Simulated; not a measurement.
# BaSb2O6, PBE: a self-consistent calculation at fixed positions

Program: an electronic-structure code (development build), plane waves with its own PAW datasets. The cell matches entry 2009658 of the Crystallography Open Database, at 1.011 times its volume per atom.

## Input

Lengths are in Å, energies in eV and positions fractional. Keys for the starting density, mixing and convergence are left out.

```yaml
crystal:
  lattice:
    - [2.661868, 4.610487, 0.0]
    - [-2.661868, 4.610487, 0.0]
    - [0.0, 0.0, 5.782069]
  atoms:
    - { symbol: Ba, position: [0.0, 0.0, 0.0] }
    - { symbol: Sb, position: [0.33333, 0.33334, 0.5] }
    - { symbol: Sb, position: [0.66667, 0.66666, 0.5] }
    - { symbol: O, position: [0.3875, 0.6125, 0.3159] }
    - { symbol: O, position: [0.0, 0.3875, 0.3159] }
    - { symbol: O, position: [0.6125, 0.0, 0.3159] }
    - { symbol: O, position: [0.0, 0.6125, 0.6841] }
    - { symbol: O, position: [0.6125, 0.3875, 0.6841] }
    - { symbol: O, position: [0.3875, 0.0, 0.6841] }
kpoints:
  mp_grid: { grid: [4, 4, 3], shift: [0.0, 0.0, 0.5] }
magnetization:
  spin_polarized: false
scf:
  occupations: { method: fermi_dirac }
  lower_state_search: "off"
hamiltonian:
  pseudopotentials: { kind: paw }
  xc: pbe
basis:
  ecutwfc: 420
```

## Result

- Free energy: -22324.5672 eV per cell, -2480.5075 eV per atom (its zero depends on the PAW datasets)
- Energy extrapolated to zero smearing: -22324.5672 eV per cell
- Valence electrons: 76
- k-points at the start of the run: 9
- Spin: not polarised

Electrons near each atom are the smooth valence density's integral over a sphere (radii in Å: Ba 1.40, Sb 1.40, O 0.95). The spheres may overlap, only waves up to 11 Å⁻¹ are summed, and the values aren't ionic charges.

| Atom | Electrons |
|---|---|
| Ba 1 | 7.33 |
| Sb 2 | 14.19 |
| Sb 3 | 14.19 |
| O 4 | 5.80 |
| O 5 | 5.80 |
| O 6 | 5.80 |
| O 7 | 5.80 |
| O 8 | 5.80 |
| O 9 | 5.80 |

Long-wave Fourier components of the smooth valence density, as its integral over the cell times exp(-iG·r), in electrons:

| h k l | d, Å | Re | Im |
|---|---|---|---|
| 0 0 1 | 5.782 | -31.3 | 0.00 |
| 0 1 0 | 4.611 | -10.9 | 0.00 |
| 1 0 0 | 4.611 | -10.9 | 0.00 |
| 1 1 0 | 4.611 | -10.9 | 0.00 |
| 0 1 1 | 3.605 | 16.5 | 0.00 |
| 0 1 -1 | 3.605 | 16.5 | 0.00 |
| 1 0 1 | 3.605 | 16.5 | 0.00 |
| 1 0 -1 | 3.605 | 16.5 | 0.00 |
| 1 1 1 | 3.605 | 16.5 | 0.00 |
| 1 1 -1 | 3.605 | 16.5 | 0.00 |
| 0 0 2 | 2.891 | 2.24 | 0.00 |
| 1 2 0 | 2.662 | 7.10 | 0.00 |
| 1 -1 0 | 2.662 | 7.10 | 0.00 |
| 2 1 0 | 2.662 | 7.10 | 0.00 |

This state isn't known to be the ground state.
